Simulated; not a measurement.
# Cs2MoCl6S, r2SCAN: a self-consistent calculation at fixed positions

Program: an electronic-structure code (development build), plane waves with its own PAW datasets. The cell is a known structure type with other elements put in, then strained and with its atoms displaced. It was generated, and needn't be a real material.

## Input

Lengths are in Å, energies in eV and positions fractional. Keys for the starting density, mixing and convergence are left out.

```yaml
crystal:
  lattice:
    - [-0.018398, 5.347875, 5.240211]
    - [5.361845, 0.027767, 5.194046]
    - [5.29287, 5.232735, 0.096742]
  atoms:
    - { symbol: Cs, position: [0.713192, 0.763547, 0.792401] }
    - { symbol: Cs, position: [0.22772, 0.268353, 0.272045] }
    - { symbol: Mo, position: [0.449916, 0.495231, 0.530156] }
    - { symbol: Cl, position: [0.277937, 0.748276, 0.698393] }
    - { symbol: Cl, position: [0.720938, 0.276209, 0.761072] }
    - { symbol: Cl, position: [0.67823, 0.281386, 0.263229] }
    - { symbol: Cl, position: [0.312628, 0.750574, 0.233861] }
    - { symbol: Cl, position: [0.751512, 0.767774, 0.276801] }
    - { symbol: Cl, position: [0.229608, 0.289048, 0.737527] }
    - { symbol: S, position: [0.968175, 0.030108, 0.009818] }
kpoints:
  mp_grid: { grid: [3, 3, 3], shift: [0.5, 0.5, 0.5] }
magnetization:
  spin_polarized: false
scf:
  occupations: { method: fermi_dirac }
  lower_state_search: "off"
hamiltonian:
  pseudopotentials: { kind: paw }
  xc: r2scan
basis:
  ecutwfc: 500
```

## Result

- Free energy: -23756.5747 eV per cell, -2375.6575 eV per atom (its zero depends on the PAW datasets)
- Energy extrapolated to zero smearing: -23756.4310 eV per cell
- Valence electrons: 80
- k-points at the start of the run: 14
- Spin: not polarised

Electrons near each atom are the smooth valence density's integral over a sphere (radii in Å: Cs 1.40, Mo 1.40, Cl 1.28, S 1.32). The spheres may overlap, only waves up to 11 Å⁻¹ are summed, and the values aren't ionic charges.

| Atom | Electrons |
|---|---|
| Cs 1 | 6.68 |
| Cs 2 | 6.68 |
| Mo 3 | 12.56 |
| Cl 4 | 6.28 |
| Cl 5 | 6.17 |
| Cl 6 | 6.21 |
| Cl 7 | 6.26 |
| Cl 8 | 6.14 |
| Cl 9 | 6.32 |
| S 10 | 4.96 |

Long-wave Fourier components of the smooth valence density, as its integral over the cell times exp(-iG·r), in electrons:

| h k l | d, Å | Re | Im |
|---|---|---|---|
| 1 0 0 | 6.142 | -13.2 | -2.72 |
| 1 1 1 | 6.115 | -6.59 | -1.97 |
| 0 1 0 | 6.068 | -10.0 | -0.84 |
| 0 0 1 | 5.964 | -8.59 | 1.39 |
| 0 1 1 | 5.336 | 15.2 | -2.82 |
| 1 0 1 | 5.274 | 14.3 | 6.21 |
| 1 1 0 | 5.167 | 13.8 | 2.52 |
| 1 -1 0 | 3.783 | 12.5 | 6.68 |
| 2 1 1 | 3.743 | 11.6 | 11.1 |
| 1 2 1 | 3.731 | 11.9 | -0.85 |
| 1 1 2 | 3.720 | 11.6 | -6.22 |
| 1 0 -1 | 3.694 | 10.7 | 6.37 |
| 0 1 -1 | 3.641 | 11.6 | 2.58 |
| 0 2 1 | 3.220 | -4.53 | 0.13 |

This state isn't known to be the ground state.
